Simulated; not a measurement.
# Ag2Ga2, PBE: a self-consistent calculation at fixed positions

Program: an electronic-structure code (development build), plane waves with its own PAW datasets. The cell is a crystal's, with a point defect. It was generated, and needn't be a real material.

## Input

Lengths are in Å, energies in eV and positions fractional. Keys for the starting density, mixing and convergence are left out.

```yaml
crystal:
  lattice:
    - [6.288865, 0.00348, -0.079315]
    - [0.00174, 3.123243, -0.019029]
    - [-0.039658, -0.019029, 3.24739]
  atoms:
    - { symbol: Ag, position: [0.226418, 0.546986, 0.481083] }
    - { symbol: Ga, position: [0.728905, 0.544529, 0.539139] }
    - { symbol: Ga, position: [0.055359, 0.020804, 0.975127] }
    - { symbol: Ag, position: [0.541122, 0.028281, 0.044843] }
kpoints:
  mp_grid: { grid: [3, 6, 6], shift: [0.0, 0.0, 0.0] }
magnetization:
  spin_polarized: false
scf:
  occupations: { method: fermi_dirac }
  lower_state_search: "off"
hamiltonian:
  pseudopotentials: { kind: paw }
  xc: pbe
basis:
  ecutwfc: 420
```

## Result

- Free energy: -22746.2189 eV per cell, -5686.5547 eV per atom (its zero depends on the PAW datasets)
- Energy extrapolated to zero smearing: -22746.2012 eV per cell
- Valence electrons: 64
- k-points at the start of the run: 56
- Spin: not polarised

Electrons near each atom are the smooth valence density's integral over a sphere (radii in Å: Ag 1.40, Ga 1.40). The spheres may overlap, only waves up to 11 Å⁻¹ are summed, and the values aren't ionic charges.

| Atom | Electrons |
|---|---|
| Ag 1 | 18.36 |
| Ga 2 | 12.19 |
| Ga 3 | 12.27 |
| Ag 4 | 18.32 |

Long-wave Fourier components of the smooth valence density, as its integral over the cell times exp(-iG·r), in electrons:

| h k l | d, Å | Re | Im |
|---|---|---|---|
| 1 0 0 | 6.287 | -4.53 | -4.91 |
| 0 0 1 | 3.247 | -0.26 | -1.51 |
| 2 0 0 | 3.144 | -2.97 | -18.7 |
| 0 1 0 | 3.123 | 0.65 | 2.85 |
| 1 0 -1 | 2.914 | -1.59 | -0.56 |
| 1 0 1 | 2.856 | -5.96 | 7.53 |
| 1 1 0 | 2.798 | -2.62 | 4.23 |
| 1 -1 0 | 2.796 | -5.04 | 1.89 |
| 2 0 -1 | 2.287 | 30.9 | -2.56 |
| 0 1 -1 | 2.264 | 33.4 | -5.30 |
| 0 1 1 | 2.237 | 32.0 | -9.51 |
| 2 0 1 | 2.231 | 29.3 | -6.69 |
| 2 1 0 | 2.217 | 29.3 | -11.6 |
| 2 -1 0 | 2.215 | 29.4 | 2.00 |

This state isn't known to be the ground state.
